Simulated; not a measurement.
# F6CaPb, r2SCAN: a self-consistent calculation at fixed positions

Program: an electronic-structure code (development build), plane waves with its own PAW datasets. The cell is disordered. It was generated, and needn't be a real material.

## Input

Lengths are in Å, energies in eV and positions fractional. Keys for the starting density, mixing and convergence are left out.

```yaml
crystal:
  lattice:
    - [6.129375, -0.193833, 0.359718]
    - [0.631159, 4.855473, 0.374366]
    - [0.12511, 0.171992, 5.630472]
  atoms:
    - { symbol: F, position: [0.774941, 0.268711, 0.137763] }
    - { symbol: F, position: [0.776385, 0.027762, 0.830749] }
    - { symbol: F, position: [0.391552, 0.378231, 0.274695] }
    - { symbol: F, position: [0.730748, 0.734849, 0.301743] }
    - { symbol: F, position: [0.534133, 0.12222, 0.56641] }
    - { symbol: F, position: [0.012795, 0.052446, 0.365324] }
    - { symbol: Ca, position: [0.048541, 0.506378, 0.686582] }
    - { symbol: Pb, position: [0.362774, 0.91238, 0.032387] }
kpoints:
  mp_grid: { grid: [3, 4, 3], shift: [0.0, 0.5, 0.0] }
magnetization:
  spin_polarized: false
scf:
  occupations: { method: fermi_dirac }
  lower_state_search: "off"
hamiltonian:
  pseudopotentials: { kind: paw }
  xc: r2scan
basis:
  ecutwfc: 500
```

## Result

- Free energy: -18593.5553 eV per cell, -2324.1944 eV per atom (its zero depends on the PAW datasets)
- Energy extrapolated to zero smearing: -18593.4158 eV per cell
- Valence electrons: 66
- k-points at the start of the run: 18
- Spin: not polarised

Electrons near each atom are the smooth valence density's integral over a sphere (radii in Å: F 0.96, Ca 1.40, Pb 1.40). The spheres may overlap, only waves up to 11 Å⁻¹ are summed, and the values aren't ionic charges.

| Atom | Electrons |
|---|---|
| F 1 | 6.44 |
| F 2 | 6.53 |
| F 3 | 6.57 |
| F 4 | 6.51 |
| F 5 | 6.49 |
| F 6 | 6.56 |
| Ca 7 | 8.02 |
| Pb 8 | 11.55 |

Long-wave Fourier components of the smooth valence density, as its integral over the cell times exp(-iG·r), in electrons:

| h k l | d, Å | Re | Im |
|---|---|---|---|
| 1 0 0 | 6.096 | -3.55 | 5.73 |
| 0 0 1 | 5.587 | 1.53 | -9.75 |
| 0 1 0 | 4.860 | 12.8 | -6.50 |
| 1 0 1 | 4.269 | -4.37 | 4.10 |
| 1 1 0 | 3.986 | -2.70 | 4.61 |
| 1 0 -1 | 3.984 | -5.50 | -6.92 |
| 0 1 1 | 3.867 | 4.44 | 4.82 |
| 1 -1 0 | 3.638 | -7.44 | 3.07 |
| 0 1 -1 | 3.495 | 6.10 | 2.81 |
| 1 1 1 | 3.463 | -2.05 | -18.8 |
| 1 -1 -1 | 3.098 | -6.02 | 18.0 |
| 1 1 -1 | 3.064 | 14.4 | -2.04 |
| 2 0 0 | 3.048 | -0.78 | 8.65 |
| 1 -1 1 | 3.001 | -14.8 | -14.3 |

This state isn't known to be the ground state.
